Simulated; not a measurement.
# Al2N6Ti8, a composed functional: a self-consistent calculation at fixed positions

Program: an electronic-structure code (development build), plane waves with its own PAW datasets. The cell is strained, with displaced atoms. It was generated, and needn't be a real material.

## Input

Lengths are in Å, energies in eV and positions fractional. Keys for the starting density, mixing and convergence are left out.

```yaml
crystal:
  lattice:
    - [1.474488, 2.595269, -0.001107]
    - [-1.515441, 2.618913, 0.007067]
    - [-0.063931, 0.026916, 23.277828]
  atoms:
    - { symbol: Al, position: [0.32499, 0.356617, 0.250369] }
    - { symbol: Al, position: [0.673449, 0.669537, 0.753645] }
    - { symbol: "N", position: [0.005617, 0.003539, 0.999513] }
    - { symbol: "N", position: [0.019083, 0.970557, 0.499053] }
    - { symbol: Ti, position: [0.006134, 0.987829, 0.155089] }
    - { symbol: Ti, position: [0.003626, 0.967584, 0.65343] }
    - { symbol: Ti, position: [0.99587, 0.97586, 0.345197] }
    - { symbol: Ti, position: [0.989326, 0.99584, 0.843528] }
    - { symbol: Ti, position: [0.335686, 0.340009, 0.055878] }
    - { symbol: Ti, position: [0.672324, 0.674484, 0.55346] }
    - { symbol: Ti, position: [0.319104, 0.33004, 0.443782] }
    - { symbol: Ti, position: [0.659239, 0.671005, 0.947556] }
    - { symbol: "N", position: [0.680451, 0.666443, 0.102494] }
    - { symbol: "N", position: [0.300338, 0.341703, 0.604467] }
    - { symbol: "N", position: [0.669188, 0.659637, 0.395727] }
    - { symbol: "N", position: [0.321185, 0.33843, 0.896762] }
kpoints:
  mp_grid: { grid: [7, 7, 1], shift: [0.5, 0.5, 0.5] }
magnetization:
  spin_polarized: false
scf:
  occupations: { method: fermi_dirac }
  lower_state_search: "off"
hamiltonian:
  pseudopotentials: { kind: paw }
  xc: { exchange: r2scan, correlation: pbesol }
basis:
  ecutwfc: 500
```

## Result

- Free energy: -23490.4025 eV per cell, -1468.1502 eV per atom (its zero depends on the PAW datasets)
- Energy extrapolated to zero smearing: -23490.3383 eV per cell
- Valence electrons: 132
- k-points at the start of the run: 25
- Spin: not polarised

Electrons near each atom are the smooth valence density's integral over a sphere (radii in Å: Al 1.40, N 1.02, Ti 1.40). The spheres may overlap, only waves up to 11 Å⁻¹ are summed, and the values aren't ionic charges.

| Atom | Electrons |
|---|---|
| Al 1 | 2.18 |
| Al 2 | 2.19 |
| N 3 | 5.09 |
| N 4 | 5.07 |
| Ti 5 | 11.27 |
| Ti 6 | 11.34 |
| Ti 7 | 11.34 |
| Ti 8 | 11.27 |
| Ti 9 | 11.68 |
| Ti 10 | 11.61 |
| Ti 11 | 11.66 |
| Ti 12 | 11.62 |
| N 13 | 5.16 |
| N 14 | 5.16 |
| N 15 | 5.17 |
| N 16 | 5.10 |

Long-wave Fourier components of the smooth valence density, as its integral over the cell times exp(-iG·r), in electrons:

| h k l | d, Å | Re | Im |
|---|---|---|---|
| 0 0 1 | 23.277 | -0.06 | -0.43 |
| 0 0 2 | 11.639 | 28.2 | 0.01 |
| 0 0 3 | 7.759 | 0.18 | -0.73 |
| 0 0 4 | 5.819 | -24.3 | -0.67 |
| 0 0 5 | 4.655 | 1.51 | 0.09 |
| 0 0 6 | 3.880 | 9.67 | 1.24 |
| 0 0 7 | 3.325 | -0.87 | 1.45 |
| 0 0 8 | 2.910 | -10.4 | 0.45 |
| 0 1 0 | 2.611 | 12.3 | 3.86 |
| 1 1 0 | 2.607 | 11.1 | 2.99 |
| 0 1 1 | 2.597 | -2.02 | -1.17 |
| 0 1 -1 | 2.593 | 1.43 | -1.63 |
| 1 1 1 | 2.591 | 2.72 | -0.92 |
| 1 1 -1 | 2.590 | -0.03 | -0.53 |

This state isn't known to be the ground state.
